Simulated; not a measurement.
# Cs2Hg2F6Er2In2O8, PBE: a self-consistent calculation at fixed positions

Program: an electronic-structure code (development build), plane waves with its own PAW datasets. The cell is a stack of two films. It was generated, and needn't be a real material.

## Input

Lengths are in Å, energies in eV and positions fractional. Keys for the starting density, mixing and convergence are left out.

```yaml
crystal:
  lattice:
    - [5.938824, 0.046165, -0.075328]
    - [0.038721, 4.984759, -0.014221]
    - [-0.165679, -0.03729, 12.820664]
  atoms:
    - { symbol: Cs, position: [0.018076, 0.288252, 0.196768] }
    - { symbol: Cs, position: [0.517509, 0.268893, 0.452618] }
    - { symbol: Hg, position: [0.534145, 0.76377, 0.188737] }
    - { symbol: Hg, position: [0.028849, 0.777285, 0.448827] }
    - { symbol: F, position: [0.529698, 0.290429, 0.196701] }
    - { symbol: F, position: [0.011173, 0.306449, 0.443715] }
    - { symbol: F, position: [0.271539, 0.802971, 0.06916] }
    - { symbol: F, position: [0.771139, 0.786757, 0.31612] }
    - { symbol: F, position: [0.778153, 0.766329, 0.066887] }
    - { symbol: F, position: [0.261022, 0.790495, 0.321757] }
    - { symbol: Er, position: [0.155322, 0.971451, 0.933663] }
    - { symbol: Er, position: [0.158077, 0.431744, 0.720976] }
    - { symbol: In, position: [0.658327, 0.444188, 0.932433] }
    - { symbol: In, position: [0.675544, 0.963465, 0.7131] }
    - { symbol: O, position: [0.924307, 0.611108, 0.867578] }
    - { symbol: O, position: [0.819281, 0.717358, 0.643787] }
    - { symbol: O, position: [0.414575, 0.300686, 0.855886] }
    - { symbol: O, position: [0.518874, 0.232322, 0.642013] }
    - { symbol: O, position: [0.41546, 0.828411, 0.779579] }
    - { symbol: O, position: [0.052398, 0.22303, 0.565574] }
    - { symbol: O, position: [0.927707, 0.098739, 0.791719] }
    - { symbol: O, position: [0.327152, 0.692404, 0.5597] }
kpoints:
  mp_grid: { grid: [3, 4, 2], shift: [0.0, 0.5, 0.5] }
magnetization:
  spin_polarized: false
scf:
  occupations: { method: cold, width: 0.0396 }
  lower_state_search: "off"
hamiltonian:
  pseudopotentials: { kind: paw }
  xc: pbe
basis:
  ecutwfc: 420
```

## Result

- Free energy: -83715.4364 eV per cell, -3805.2471 eV per atom (its zero depends on the PAW datasets)
- Energy extrapolated to zero smearing: -83715.4380 eV per cell
- Valence electrons: 218
- k-points at the start of the run: 12
- Spin: not polarised

Electrons near each atom are the smooth valence density's integral over a sphere (radii in Å: Cs 1.40, Hg 1.40, F 0.96, Er 1.40, In 1.40, O 0.95). The spheres may overlap, only waves up to 11 Å⁻¹ are summed, and the values aren't ionic charges.

| Atom | Electrons |
|---|---|
| Cs 1 | 6.69 |
| Cs 2 | 6.74 |
| Hg 3 | 18.50 |
| Hg 4 | 18.43 |
| F 5 | 6.64 |
| F 6 | 6.61 |
| F 7 | 6.75 |
| F 8 | 6.68 |
| F 9 | 6.66 |
| F 10 | 6.67 |
| Er 11 | 20.00 |
| Er 12 | 19.78 |
| In 13 | 11.71 |
| In 14 | 12.99 |
| O 15 | 5.57 |
| O 16 | 5.64 |
| O 17 | 5.64 |
| O 18 | 5.59 |
| O 19 | 5.56 |
| O 20 | 5.37 |
| O 21 | 5.65 |
| O 22 | 5.34 |

Long-wave Fourier components of the smooth valence density, as its integral over the cell times exp(-iG·r), in electrons:

| h k l | d, Å | Re | Im |
|---|---|---|---|
| 0 0 1 | 12.817 | 2.10 | 19.7 |
| 0 0 2 | 6.409 | -13.0 | 6.02 |
| 1 0 0 | 5.937 | 10.8 | -13.6 |
| 1 0 -1 | 5.440 | -28.6 | -13.8 |
| 1 0 1 | 5.335 | -7.45 | 17.3 |
| 0 1 0 | 4.984 | 5.54 | 28.4 |
| 0 1 -1 | 4.654 | -18.8 | 8.18 |
| 0 1 1 | 4.637 | 35.1 | 0.08 |
| 1 0 -2 | 4.412 | 16.7 | -34.2 |
| 1 0 2 | 4.301 | 34.2 | 17.1 |
| 0 0 3 | 4.272 | -10.0 | -3.40 |
| 0 1 -2 | 3.945 | 6.23 | -1.47 |
| 0 1 2 | 3.924 | 7.53 | 12.0 |
| 1 1 0 | 3.847 | -2.49 | -1.26 |

This state isn't known to be the ground state.
